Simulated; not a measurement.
# Y2O4Cu2, PBE +U: a self-consistent calculation at fixed positions

Program: an electronic-structure code (development build), plane waves with its own PAW datasets. The cell is strained, with displaced atoms. It was generated, and needn't be a real material.

## Input

Lengths are in Å, energies in eV and positions fractional. Keys for the starting density, mixing and convergence are left out.

```yaml
crystal:
  lattice:
    - [1.826813, 3.151256, 0.004224]
    - [-1.822627, 3.14884, 6.9e-05]
    - [0.013387, 0.007987, 11.717313]
  atoms:
    - { symbol: "Y", position: [0.002786, 0.987689, 0.003621] }
    - { symbol: "Y", position: [0.003663, 0.983596, 0.500994] }
    - { symbol: O, position: [0.322493, 0.342381, 0.092959] }
    - { symbol: O, position: [0.645184, 0.675697, 0.589716] }
    - { symbol: O, position: [0.329604, 0.339373, 0.415097] }
    - { symbol: O, position: [0.666068, 0.665513, 0.912808] }
    - { symbol: Cu, position: [0.319784, 0.330479, 0.247676] }
    - { symbol: Cu, position: [0.66409, 0.671728, 0.752648] }
kpoints:
  mp_grid: { grid: [6, 6, 2], shift: [0.5, 0.5, 0.5] }
magnetization:
  spin_polarized: false
scf:
  occupations: { method: fermi_dirac }
hamiltonian:
  pseudopotentials: { kind: paw }
  xc: pbe
  hubbard:
    projectors: all-electron-ortho-atomic
    sites:
      - { species: Cu, l: d, u_eff: 4.48 }
      - { species: O, l: p, u_eff: 0.0 }
    v: [{ species: [Cu, O], l: [d, p], v: 0.31, r_cut: 2.176 }]
basis:
  ecutwfc: 420
```

## Result

- Free energy: -23225.1622 eV per cell, -2903.1453 eV per atom (its zero depends on the PAW datasets)
- Energy extrapolated to zero smearing: -23225.1622 eV per cell
- Valence electrons: 84
- k-points at the start of the run: 36
- Spin: not polarised

Electrons near each atom are the smooth valence density's integral over a sphere (radii in Å: Y 1.40, O 0.95, Cu 1.40). The spheres may overlap, only waves up to 11 Å⁻¹ are summed, and the values aren't ionic charges.

| Atom | Electrons |
|---|---|
| Y 1 | 8.84 |
| Y 2 | 8.88 |
| O 3 | 5.70 |
| O 4 | 5.67 |
| O 5 | 5.67 |
| O 6 | 5.68 |
| Cu 7 | 18.79 |
| Cu 8 | 18.72 |

Long-wave Fourier components of the smooth valence density, as the integral over the cell of the density times exp(-iG·r), in electrons:

| h k l | d, Å | Re | Im |
|---|---|---|---|
| 0 0 1 | 11.717 | 0.45 | -0.19 |
| 0 0 2 | 5.859 | -7.86 | -0.75 |
| 0 0 3 | 3.906 | -2.06 | -0.29 |
| 1 0 0 | 3.160 | -12.5 | -1.50 |
| 0 1 0 | 3.156 | -12.8 | 1.44 |
| 1 1 0 | 3.150 | -14.4 | -0.13 |
| 1 0 1 | 3.053 | -33.8 | -1.48 |
| 1 0 -1 | 3.049 | 34.5 | 2.27 |
| 0 1 -1 | 3.048 | 33.6 | -0.47 |
| 0 1 1 | 3.046 | -34.5 | 0.36 |
| 1 1 1 | 3.043 | 32.4 | 0.96 |
| 1 1 -1 | 3.041 | -33.4 | -1.39 |
| 0 0 4 | 2.929 | 28.4 | 0.01 |
| 1 0 2 | 2.784 | 17.7 | 0.34 |

This state isn't known to be the ground state.
